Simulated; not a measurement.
# Na2W2O6, PBEsol +U: a self-consistent calculation at fixed positions

Program: an electronic-structure code (development build), plane waves with its own PAW datasets. The cell matches entry 1010419 of the Crystallography Open Database, at 1.018 times its volume per atom.

## Input

Lengths are in Å, energies in eV and positions fractional. Keys for the starting density, mixing and convergence are left out.

```yaml
crystal:
  lattice:
    - [3.87344589, 3.87344589, 0.0]
    - [3.87344589, -3.87344589, 0.0]
    - [0.0, 0.0, 3.87344589]
  atoms:
    - { symbol: Na, position: [0.0, 0.0, 0.0], spin: 0.0 }
    - { symbol: Na, position: [0.5, 0.5, 0.0], spin: 0.0 }
    - { symbol: W, position: [0.0, 0.5, 0.5], spin: 1.0 }
    - { symbol: W, position: [0.5, 0.0, 0.5], spin: -1.0 }
    - { symbol: O, position: [0.0, 0.5, 0.0], spin: 0.0 }
    - { symbol: O, position: [0.5, 0.0, 0.0], spin: 0.0 }
    - { symbol: O, position: [0.25, 0.75, 0.5], spin: 0.0 }
    - { symbol: O, position: [0.75, 0.25, 0.5], spin: 0.0 }
    - { symbol: O, position: [0.25, 0.25, 0.5], spin: 0.0 }
    - { symbol: O, position: [0.75, 0.75, 0.5], spin: 0.0 }
kpoints:
  mp_grid: { grid: [4, 4, 5], shift: [0.0, 0.0, 0.5] }
magnetization:
  spin_polarized: true
scf:
  occupations: { method: fermi_dirac }
hamiltonian:
  pseudopotentials: { kind: paw }
  xc: pbesol
  hubbard:
    projectors: all-electron-ortho-atomic
    sites: [{ species: W, l: d, u_eff: 1.94 }, { species: O, l: p, u_eff: 0.0 }]
    v: [{ species: [W, O], l: [d, p], v: 0.25, r_cut: 2.324 }]
total_charge: -1
basis:
  ecutwfc: 420
```

## Result

- Free energy: -26820.8786 eV per cell, -2682.0879 eV per atom (its zero depends on the PAW datasets)
- Energy extrapolated to zero smearing: -26820.8369 eV per cell
- Valence electrons: 83
- k-points at the start of the run: 18
- Spin: collinear, with every site's spin moment under 0.01 μB

Electrons near each atom are the smooth valence density's integral over a sphere (radii in Å: Na 1.40, W 1.40, O 0.95). The spheres may overlap, only waves up to 11 Å⁻¹ are summed, and the values aren't ionic charges.

| Atom | Electrons |
|---|---|
| Na 1 | 8.28 |
| Na 2 | 8.28 |
| W 3 | 13.66 |
| W 4 | 13.66 |
| O 5 | 5.82 |
| O 6 | 5.82 |
| O 7 | 5.83 |
| O 8 | 5.83 |
| O 9 | 5.83 |
| O 10 | 5.83 |

Long-wave Fourier components of the smooth valence density, as its integral over the cell times exp(-iG·r), in electrons:

| h k l | d, Å | Re | Im |
|---|---|---|---|
| 1 -1 0 | 3.873 | -14.0 | 0.00 |
| 0 0 1 | 3.873 | -14.0 | 0.00 |
| 1 1 0 | 3.873 | -14.0 | 0.00 |
| 0 2 0 | 2.739 | 17.3 | 0.00 |
| 1 1 1 | 2.739 | 17.3 | 0.00 |
| 1 1 -1 | 2.739 | 17.3 | 0.00 |
| 1 -1 1 | 2.739 | 17.3 | 0.00 |
| 1 -1 -1 | 2.739 | 17.3 | 0.00 |
| 2 0 0 | 2.739 | 17.3 | 0.00 |
| 0 2 1 | 2.236 | 22.6 | 0.00 |
| 0 2 -1 | 2.236 | 22.6 | 0.00 |
| 2 0 1 | 2.236 | 22.6 | 0.00 |
| 2 0 -1 | 2.236 | 22.6 | 0.00 |
| 2 -2 0 | 1.937 | 35.1 | 0.00 |

This state isn't known to be the ground state.
